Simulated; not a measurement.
# I6Si2, PBE: a self-consistent calculation at fixed positions

Program: an electronic-structure code (development build), plane waves with its own PAW datasets. The cell is strained, with displaced atoms. It was generated, and needn't be a real material.

## Input

Lengths are in Å, energies in eV and positions fractional. Keys for the starting density, mixing and convergence are left out.

```yaml
crystal:
  lattice:
    - [7.152439, 0.136865, -0.071394]
    - [-3.457691, 6.186835, 0.035983]
    - [-3.610479, 2.016998, 7.279379]
  atoms:
    - { symbol: I, position: [0.757127, 0.904581, 0.261085] }
    - { symbol: I, position: [0.093626, 0.593242, 0.265045] }
    - { symbol: I, position: [0.422187, 0.243756, 0.256211] }
    - { symbol: I, position: [0.253644, 0.09956, 0.741084] }
    - { symbol: I, position: [0.89608, 0.413083, 0.740324] }
    - { symbol: I, position: [0.583557, 0.748366, 0.743174] }
    - { symbol: Si, position: [0.049883, 0.945714, 0.156679] }
    - { symbol: Si, position: [0.946461, 0.051091, 0.844243] }
kpoints:
  mp_grid: { grid: [3, 3, 3], shift: [0.5, 0.0, 0.5] }
magnetization:
  spin_polarized: false
scf:
  occupations: { method: fermi_dirac }
  lower_state_search: "off"
hamiltonian:
  pseudopotentials: { kind: paw }
  xc: pbe
basis:
  ecutwfc: 420
```

## Result

- Free energy: -46351.6357 eV per cell, -5793.9545 eV per atom (its zero depends on the PAW datasets)
- Energy extrapolated to zero smearing: -46351.6357 eV per cell
- Valence electrons: 110
- k-points at the start of the run: 14
- Spin: not polarised

Electrons near each atom are the smooth valence density's integral over a sphere (radii in Å: I 1.40, Si 1.40). The spheres may overlap, only waves up to 11 Å⁻¹ are summed, and the values aren't ionic charges.

| Atom | Electrons |
|---|---|
| I 1 | 15.10 |
| I 2 | 15.13 |
| I 3 | 15.07 |
| I 4 | 15.07 |
| I 5 | 15.09 |
| I 6 | 15.07 |
| Si 7 | 3.56 |
| Si 8 | 3.43 |

Long-wave Fourier components of the smooth valence density, as its integral over the cell times exp(-iG·r), in electrons:

| h k l | d, Å | Re | Im |
|---|---|---|---|
| 0 0 1 | 7.242 | -2.01 | 0.04 |
| 1 0 0 | 6.031 | 3.80 | 1.27 |
| 0 1 0 | 6.007 | 4.94 | 0.23 |
| 1 -1 -1 | 5.905 | 6.29 | -0.68 |
| 1 0 -1 | 5.498 | 5.18 | 1.25 |
| 0 1 1 | 5.420 | 7.52 | -1.65 |
| 1 -1 0 | 5.283 | 5.62 | -2.39 |
| 0 1 -1 | 4.099 | -1.50 | 0.72 |
| 1 -1 -2 | 4.094 | 0.21 | 2.87 |
| 1 0 1 | 4.081 | -1.46 | -1.07 |
| 1 1 0 | 3.662 | -30.6 | 0.52 |
| 0 0 2 | 3.621 | -70.1 | 0.99 |
| 1 0 -2 | 3.608 | 1.03 | -1.83 |
| 2 -1 -1 | 3.574 | -34.0 | 0.08 |

This state isn't known to be the ground state.
